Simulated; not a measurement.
# Rh3BTm, HSE06: a self-consistent calculation at fixed positions

Program: an electronic-structure code (development build), plane waves with its own PAW datasets. The cell matches entry 1511316 of the Crystallography Open Database, at 1.032 times its volume per atom.

## Input

Lengths are in Å, energies in eV and positions fractional. Keys for the starting density, mixing and convergence are left out.

```yaml
crystal:
  lattice:
    - [4.17214, 0.0, 0.0]
    - [0.0, 4.17214, 0.0]
    - [0.0, 0.0, 4.17214]
  atoms:
    - { symbol: Rh, position: [0.0, 0.5, 0.5] }
    - { symbol: Rh, position: [0.5, 0.0, 0.5] }
    - { symbol: Rh, position: [0.5, 0.5, 0.0] }
    - { symbol: B, position: [0.5, 0.5, 0.5] }
    - { symbol: Tm, position: [0.0, 0.0, 0.0] }
kpoints:
  mp_grid: { grid: [3, 3, 3], shift: [0, 0, 0] }
magnetization:
  spin_polarized: false
scf:
  occupations: { method: fermi_dirac }
hamiltonian:
  pseudopotentials: { kind: paw }
  xc: hse06
basis:
  ecutwfc: 420
```

## Result

The hybrid ran on the mesh above. Its free energy and density were then corrected to a 4×4×4 mesh, by adding the change that a PBE run showed between the two meshes.

- Free energy: -32283.4482 eV per cell, -6456.6896 eV per atom (its zero depends on the PAW datasets)
- Valence electrons: 77
- Spin: not polarised

Electrons near each atom are the smooth valence density's integral over a sphere (radii in Å: Rh 1.40, B 1.15, Tm 1.40). The spheres may overlap, only waves up to 11 Å⁻¹ are summed, and the values aren't ionic charges.

| Atom | Electrons |
|---|---|
| Rh 1 | 16.51 |
| Rh 2 | 16.50 |
| Rh 3 | 16.51 |
| B 4 | 3.49 |
| Tm 5 | 20.80 |

Long-wave Fourier components of the smooth valence density, as its integral over the cell times exp(-iG·r), in electrons:

| h k l | d, Å | Re | Im |
|---|---|---|---|
| 0 0 1 | 4.172 | 3.07 | 0.00 |
| 0 1 0 | 4.172 | 3.07 | 0.00 |
| 1 0 0 | 4.172 | 3.07 | 0.00 |
| 0 1 1 | 2.950 | 6.13 | 0.00 |
| 0 1 -1 | 2.950 | 6.13 | 0.00 |
| 1 0 1 | 2.950 | 6.13 | 0.00 |
| 1 0 -1 | 2.950 | 6.13 | 0.00 |
| 1 1 0 | 2.950 | 6.13 | 0.00 |
| 1 -1 0 | 2.950 | 6.13 | 0.00 |
| 1 1 1 | 2.409 | 38.3 | 0.00 |
| 1 1 -1 | 2.409 | 38.3 | 0.00 |
| 1 -1 1 | 2.409 | 38.3 | 0.00 |
| 1 -1 -1 | 2.409 | 38.3 | 0.00 |
| 0 0 2 | 2.086 | 33.7 | 0.00 |

This state isn't known to be the ground state.
